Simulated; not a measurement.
# Sn2PbNiPt2, PBE: a self-consistent calculation at fixed positions

Program: an electronic-structure code (development build), plane waves with its own PAW datasets. The cell is a crystal's, with a point defect. It was generated, and needn't be a real material.

## Input

Lengths are in Å, energies in eV and positions fractional. Keys for the starting density, mixing and convergence are left out.

```yaml
crystal:
  lattice:
    - [2.234226, 3.898499, 0.002293]
    - [-2.224528, 3.8929, -0.003199]
    - [0.006941, -0.000661, 5.707882]
  atoms:
    - { symbol: Sn, position: [0.35112, 0.307911, 0.231384] }
    - { symbol: Sn, position: [0.680935, 0.650782, 0.753402] }
    - { symbol: Pb, position: [0.338427, 0.319364, 0.753451] }
    - { symbol: Ni, position: [0.71293, 0.697197, 0.250354] }
    - { symbol: Pt, position: [0.945189, 0.980749, 0.002963] }
    - { symbol: Pt, position: [0.004548, 0.980229, 0.508268] }
kpoints:
  mp_grid: { grid: [5, 5, 3], shift: [0.5, 0.0, 0.5] }
magnetization:
  spin_polarized: false
scf:
  occupations: { method: fermi_dirac }
  lower_state_search: "off"
hamiltonian:
  pseudopotentials: { kind: paw }
  xc: pbe
basis:
  ecutwfc: 420
```

## Result

- Free energy: -54836.2299 eV per cell, -9139.3717 eV per atom (its zero depends on the PAW datasets)
- Energy extrapolated to zero smearing: -54836.1721 eV per cell
- Valence electrons: 96
- k-points at the start of the run: 38
- Spin: not polarised

Electrons near each atom are the smooth valence density's integral over a sphere (radii in Å: Sn 1.40, Pb 1.40, Ni 1.38, Pt 1.40). The spheres may overlap, only waves up to 11 Å⁻¹ are summed, and the values aren't ionic charges.

| Atom | Electrons |
|---|---|
| Sn 1 | 12.54 |
| Sn 2 | 12.64 |
| Pb 3 | 12.61 |
| Ni 4 | 17.82 |
| Pt 5 | 17.21 |
| Pt 6 | 17.06 |

Long-wave Fourier components of the smooth valence density, as its integral over the cell times exp(-iG·r), in electrons:

| h k l | d, Å | Re | Im |
|---|---|---|---|
| 0 0 1 | 5.708 | 1.84 | -4.54 |
| 1 1 0 | 3.896 | -3.11 | 6.67 |
| 1 0 0 | 3.874 | 7.25 | 11.9 |
| 0 1 0 | 3.866 | 8.10 | 7.87 |
| 1 1 -1 | 3.218 | -2.40 | -3.42 |
| 1 1 1 | 3.217 | -1.37 | 13.3 |
| 1 0 1 | 3.208 | 4.47 | 4.32 |
| 0 1 -1 | 3.204 | -6.05 | -0.62 |
| 1 0 -1 | 3.203 | -7.32 | 2.54 |
| 0 1 1 | 3.197 | 5.03 | -1.39 |
| 0 0 2 | 2.854 | -15.0 | -2.60 |
| 1 1 -2 | 2.303 | 32.7 | 7.08 |
| 1 1 2 | 2.302 | 35.7 | 5.82 |
| 1 0 2 | 2.300 | 25.9 | -5.56 |

This state isn't known to be the ground state.
